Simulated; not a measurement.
# Sn3Rh3Ho3, PBE: a self-consistent calculation at fixed positions

Program: an electronic-structure code (development build), plane waves with its own PAW datasets. The cell is strained, with displaced atoms. It was generated, and needn't be a real material.

## Input

Lengths are in Å, energies in eV and positions fractional. Keys for the starting density, mixing and convergence are left out.

```yaml
crystal:
  lattice:
    - [3.774028, 6.53483, 0.000824]
    - [-3.774824, 6.53529, -0.000562]
    - [0.000693, 7.5e-05, 3.77125]
  atoms:
    - { symbol: Sn, position: [0.771459, 0.24886, 0.538652] }
    - { symbol: Sn, position: [0.23643, 0.034277, 0.545046] }
    - { symbol: Sn, position: [0.005661, 0.751426, 0.486446] }
    - { symbol: Rh, position: [0.998454, 0.009165, 0.049794] }
    - { symbol: Ho, position: [0.402387, 0.572021, 0.022095] }
    - { symbol: Ho, position: [0.596635, 0.003516, 0.986365] }
    - { symbol: Ho, position: [0.008945, 0.431052, 0.000222] }
    - { symbol: Rh, position: [0.358171, 0.30587, 0.511155] }
    - { symbol: Rh, position: [0.664509, 0.676475, 0.550945] }
kpoints:
  mp_grid: { grid: [3, 3, 5], shift: [0.0, 0.0, 0.0] }
magnetization:
  spin_polarized: false
scf:
  occupations: { method: fermi_dirac }
  lower_state_search: "off"
hamiltonian:
  pseudopotentials: { kind: paw }
  xc: pbe
basis:
  ecutwfc: 420
```

## Result

- Free energy: -71238.4106 eV per cell, -7915.3790 eV per atom (its zero depends on the PAW datasets)
- Energy extrapolated to zero smearing: -71237.3883 eV per cell
- Valence electrons: 156
- k-points at the start of the run: 23
- Spin: not polarised

Electrons near each atom are the smooth valence density's integral over a sphere (radii in Å: Sn 1.40, Rh 1.40, Ho 1.40). The spheres may overlap, only waves up to 11 Å⁻¹ are summed, and the values aren't ionic charges.

| Atom | Electrons |
|---|---|
| Sn 1 | 12.47 |
| Sn 2 | 12.45 |
| Sn 3 | 12.46 |
| Rh 4 | 16.58 |
| Ho 5 | 19.00 |
| Ho 6 | 19.09 |
| Ho 7 | 19.05 |
| Rh 8 | 16.37 |
| Rh 9 | 16.21 |

Long-wave Fourier components of the smooth valence density, as its integral over the cell times exp(-iG·r), in electrons:

| h k l | d, Å | Re | Im |
|---|---|---|---|
| 0 1 0 | 6.537 | 0.18 | -4.26 |
| 1 0 0 | 6.537 | 0.72 | -0.23 |
| 1 1 0 | 6.535 | -3.92 | 5.19 |
| 1 -1 0 | 3.774 | 11.0 | 9.65 |
| 1 2 0 | 3.774 | 6.88 | 6.62 |
| 2 1 0 | 3.773 | 10.6 | -13.7 |
| 0 0 1 | 3.771 | 5.49 | 4.36 |
| 0 2 0 | 3.269 | 18.6 | -7.71 |
| 2 0 0 | 3.268 | 19.3 | 0.03 |
| 2 2 0 | 3.268 | 21.0 | 0.75 |
| 0 1 -1 | 3.267 | -1.62 | 1.85 |
| 1 0 1 | 3.267 | 0.20 | -6.50 |
| 1 1 1 | 3.266 | 9.43 | -2.26 |
| 1 1 -1 | 3.266 | -1.01 | 12.1 |

This state isn't known to be the ground state.
